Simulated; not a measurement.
# Y2Cs2Cd2Se6, r2SCAN: a self-consistent calculation at fixed positions

Program: an electronic-structure code (development build), plane waves with its own PAW datasets. The cell is a slab in vacuum. It was generated, and needn't be a real material.

## Input

Lengths are in Å, energies in eV and positions fractional. Keys for the starting density, mixing and convergence are left out.

```yaml
crystal:
  lattice:
    - [4.148231, 0.0, 0.0]
    - [-0.031755, -10.837515, 0.0]
    - [0.0, 0.0, 15.669335]
  atoms:
    - { symbol: "Y", position: [0.314645, 0.002326, 0.300647] }
    - { symbol: "Y", position: [0.325694, 0.459609, 0.319533] }
    - { symbol: Cs, position: [0.804602, 0.755586, 0.066356] }
    - { symbol: Cs, position: [0.367969, 0.264447, 0.061671] }
    - { symbol: Cd, position: [0.851286, 0.774243, 0.36244] }
    - { symbol: Cd, position: [0.858544, 0.269068, 0.285019] }
    - { symbol: Se, position: [0.882586, 0.93339, 0.454395] }
    - { symbol: Se, position: [0.779115, 0.420107, 0.186835] }
    - { symbol: Se, position: [0.765257, 0.026399, 0.189964] }
    - { symbol: Se, position: [0.778549, 0.534074, 0.424853] }
    - { symbol: Se, position: [0.407227, 0.764177, 0.266913] }
    - { symbol: Se, position: [0.272827, 0.252136, 0.377351] }
kpoints:
  mp_grid: { grid: [4, 2, 1], shift: [0.5, 0.5, 0.0] }
magnetization:
  spin_polarized: false
scf:
  occupations: { method: cold, width: 0.0221 }
  lower_state_search: "off"
hamiltonian:
  pseudopotentials: { kind: paw }
  xc: r2scan
basis:
  ecutwfc: 500
```

## Result

- Free energy: -68508.0057 eV per cell, -5709.0005 eV per atom (its zero depends on the PAW datasets)
- Energy extrapolated to zero smearing: -68508.0057 eV per cell
- Valence electrons: 176
- k-points at the start of the run: 4
- Spin: not polarised

Electrons near each atom are the smooth valence density's integral over a sphere (radii in Å: Y 1.40, Cs 1.40, Cd 1.40, Se 1.40). The spheres may overlap, only waves up to 11 Å⁻¹ are summed, and the values aren't ionic charges.

| Atom | Electrons |
|---|---|
| Y 1 | 8.87 |
| Y 2 | 9.05 |
| Cs 3 | 6.66 |
| Cs 4 | 6.70 |
| Cd 5 | 19.07 |
| Cd 6 | 19.20 |
| Se 7 | 15.13 |
| Se 8 | 15.34 |
| Se 9 | 15.17 |
| Se 10 | 15.09 |
| Se 11 | 15.27 |
| Se 12 | 15.42 |

Long-wave Fourier components of the smooth valence density, as its integral over the cell times exp(-iG·r), in electrons:

| h k l | d, Å | Re | Im |
|---|---|---|---|
| 0 0 1 | 15.669 | -39.9 | -128 |
| 0 1 0 | 10.838 | 2.45 | -3.17 |
| 0 1 1 | 8.913 | -8.14 | -11.0 |
| 0 1 -1 | 8.913 | 7.08 | -9.93 |
| 0 0 2 | 7.835 | -37.7 | 45.7 |
| 0 1 2 | 6.349 | -9.13 | 9.04 |
| 0 1 -2 | 6.349 | 8.61 | 17.7 |
| 0 2 0 | 5.419 | -14.5 | 29.6 |
| 0 0 3 | 5.223 | 20.3 | -10.2 |
| 0 2 1 | 5.121 | 18.3 | 7.92 |
| 0 2 -1 | 5.121 | -24.6 | -21.7 |
| 0 1 3 | 4.705 | 2.74 | 6.72 |
| 0 1 -3 | 4.705 | -16.9 | -5.52 |
| 0 2 2 | 4.457 | 7.55 | -28.0 |

This state isn't known to be the ground state.
